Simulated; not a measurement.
# N4H8MnRe2, r2SCAN: a self-consistent calculation at fixed positions

Program: an electronic-structure code (development build), plane waves with its own PAW datasets. The cell is disordered. It was generated, and needn't be a real material.

## Input

Lengths are in Å, energies in eV and positions fractional. Keys for the starting density, mixing and convergence are left out.

```yaml
crystal:
  lattice:
    - [5.319455, 0.586151, 0.521608]
    - [0.546869, 4.993652, 0.657722]
    - [0.168627, 0.368867, 5.408149]
  atoms:
    - { symbol: "N", position: [0.08147, 0.732431, 0.51333] }
    - { symbol: "N", position: [0.342694, 0.463178, 0.073555] }
    - { symbol: "N", position: [0.209147, 0.077173, 0.199727] }
    - { symbol: "N", position: [0.211534, 0.344688, 0.425518] }
    - { symbol: H, position: [0.892267, 0.690352, 0.320615] }
    - { symbol: H, position: [0.28145, 0.439255, 0.679703] }
    - { symbol: H, position: [0.041391, 0.41411, 0.718275] }
    - { symbol: H, position: [0.221974, 0.279648, 0.909002] }
    - { symbol: Mn, position: [0.987151, 0.851024, 0.927997] }
    - { symbol: Re, position: [0.631965, 0.598601, 0.674861] }
    - { symbol: Re, position: [0.698511, 0.156597, 0.335353] }
    - { symbol: H, position: [0.166502, 0.025194, 0.536472] }
    - { symbol: H, position: [0.389647, 0.796859, 0.984159] }
    - { symbol: H, position: [0.627719, 0.678462, 0.071354] }
    - { symbol: H, position: [0.977512, 0.448256, 0.230495] }
kpoints:
  mp_grid: { grid: [4, 4, 4], shift: [0.0, 0.5, 0.5] }
magnetization:
  spin_polarized: false
scf:
  occupations: { method: fermi_dirac, width: 0.1018 }
  lower_state_search: "off"
hamiltonian:
  pseudopotentials: { kind: paw }
  xc: r2scan
basis:
  ecutwfc: 500
```

## Result

- Free energy: -27300.4493 eV per cell, -1820.0300 eV per atom (its zero depends on the PAW datasets)
- Energy extrapolated to zero smearing: -27300.2635 eV per cell
- Valence electrons: 73
- k-points at the start of the run: 32
- Spin: not polarised

Electrons near each atom are the smooth valence density's integral over a sphere (radii in Å: N 1.02, H 0.66, Mn 1.40, Re 1.40). The spheres may overlap, only waves up to 11 Å⁻¹ are summed, and the values aren't ionic charges.

| Atom | Electrons |
|---|---|
| N 1 | 4.44 |
| N 2 | 4.43 |
| N 3 | 4.36 |
| N 4 | 4.44 |
| H 5 | 0.55 |
| H 6 | 0.57 |
| H 7 | 0.54 |
| H 8 | 0.50 |
| Mn 9 | 13.90 |
| Re 10 | 13.04 |
| Re 11 | 12.95 |
| H 12 | 0.48 |
| H 13 | 0.52 |
| H 14 | 0.51 |
| H 15 | 0.51 |

Long-wave Fourier components of the smooth valence density, as its integral over the cell times exp(-iG·r), in electrons:

| h k l | d, Å | Re | Im |
|---|---|---|---|
| 0 0 1 | 5.290 | -2.18 | -1.22 |
| 1 0 0 | 5.214 | 6.00 | 5.36 |
| 0 1 0 | 4.858 | -0.63 | 5.52 |
| 1 1 0 | 3.987 | 9.57 | 11.3 |
| 0 1 1 | 3.939 | -12.2 | -1.39 |
| 1 0 1 | 3.901 | 4.88 | -4.87 |
| 1 1 1 | 3.576 | 12.5 | 6.21 |
| 1 0 -1 | 3.551 | 10.9 | -7.01 |
| 0 1 -1 | 3.301 | 23.1 | 16.4 |
| 1 -1 0 | 3.237 | 12.7 | -7.35 |
| 1 1 -1 | 2.898 | -2.99 | 4.31 |
| 1 -1 -1 | 2.836 | 3.55 | -16.5 |
| 1 -1 1 | 2.692 | 13.6 | 7.23 |
| 0 0 2 | 2.645 | 2.32 | 5.29 |

This state isn't known to be the ground state.
